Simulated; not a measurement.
# HgSe4Cd, a composed functional: a self-consistent calculation at fixed positions

Program: an electronic-structure code (development build), plane waves with its own PAW datasets. The cell is a known structure type with other elements put in, at an estimated volume. It was generated, and needn't be a real material.

## Input

Lengths are in Å, energies in eV and positions fractional. Keys for the starting density, mixing and convergence are left out.

```yaml
crystal:
  lattice:
    - [0.0, 0.0, 4.531534]
    - [6.00716, -6.00716, 2.265767]
    - [6.00716, 6.00716, -2.265767]
  atoms:
    - { symbol: Hg, position: [0.0, 0.0, 0.0] }
    - { symbol: Se, position: [0.424, 0.014, 0.282] }
    - { symbol: Se, position: [0.562, 0.282, 0.986] }
    - { symbol: Se, position: [0.156, 0.986, 0.718] }
    - { symbol: Se, position: [0.858, 0.718, 0.014] }
    - { symbol: Cd, position: [0.75, 0.5, 0.5] }
kpoints:
  mp_grid: { grid: [4, 2, 2], shift: [0.5, 0.5, 0.5] }
magnetization:
  spin_polarized: false
scf:
  occupations: { method: fermi_dirac }
  lower_state_search: "off"
hamiltonian:
  pseudopotentials: { kind: paw }
  xc: { exchange: { rpbe: 0.33, pbe: 0.67 }, correlation: pbe }
basis:
  ecutwfc: 420
```

## Result

- Free energy: -43953.2408 eV per cell, -7325.5401 eV per atom (its zero depends on the PAW datasets)
- Energy extrapolated to zero smearing: -43952.9418 eV per cell
- Valence electrons: 104
- k-points at the start of the run: 8
- Spin: not polarised

Electrons near each atom are the smooth valence density's integral over a sphere (radii in Å: Hg 1.40, Se 1.40, Cd 1.40). The spheres may overlap, only waves up to 11 Å⁻¹ are summed, and the values aren't ionic charges.

| Atom | Electrons |
|---|---|
| Hg 1 | 18.47 |
| Se 2 | 14.57 |
| Se 3 | 14.57 |
| Se 4 | 14.57 |
| Se 5 | 14.57 |
| Cd 6 | 18.51 |

Long-wave Fourier components of the smooth valence density, as its integral over the cell times exp(-iG·r), in electrons:

| h k l | d, Å | Re | Im |
|---|---|---|---|
| 0 0 1 | 8.495 | 24.0 | 0.00 |
| 0 1 0 | 8.495 | 24.0 | 0.00 |
| 0 1 1 | 6.007 | 23.8 | 0.00 |
| 0 1 -1 | 6.007 | 23.8 | 0.00 |
| 0 0 2 | 4.248 | 33.1 | 0.00 |
| 0 2 0 | 4.248 | 33.1 | 0.00 |
| 1 0 0 | 4.240 | 7.36 | 14.4 |
| 1 0 -1 | 4.240 | 7.36 | -14.4 |
| 1 1 0 | 4.240 | 7.36 | -14.4 |
| 1 1 -1 | 4.240 | 7.36 | 14.4 |
| 0 1 2 | 3.799 | -23.0 | 0.00 |
| 0 1 -2 | 3.799 | -33.1 | 0.00 |
| 0 2 1 | 3.799 | -33.1 | 0.00 |
| 0 2 -1 | 3.799 | -23.0 | 0.00 |

This state isn't known to be the ground state.
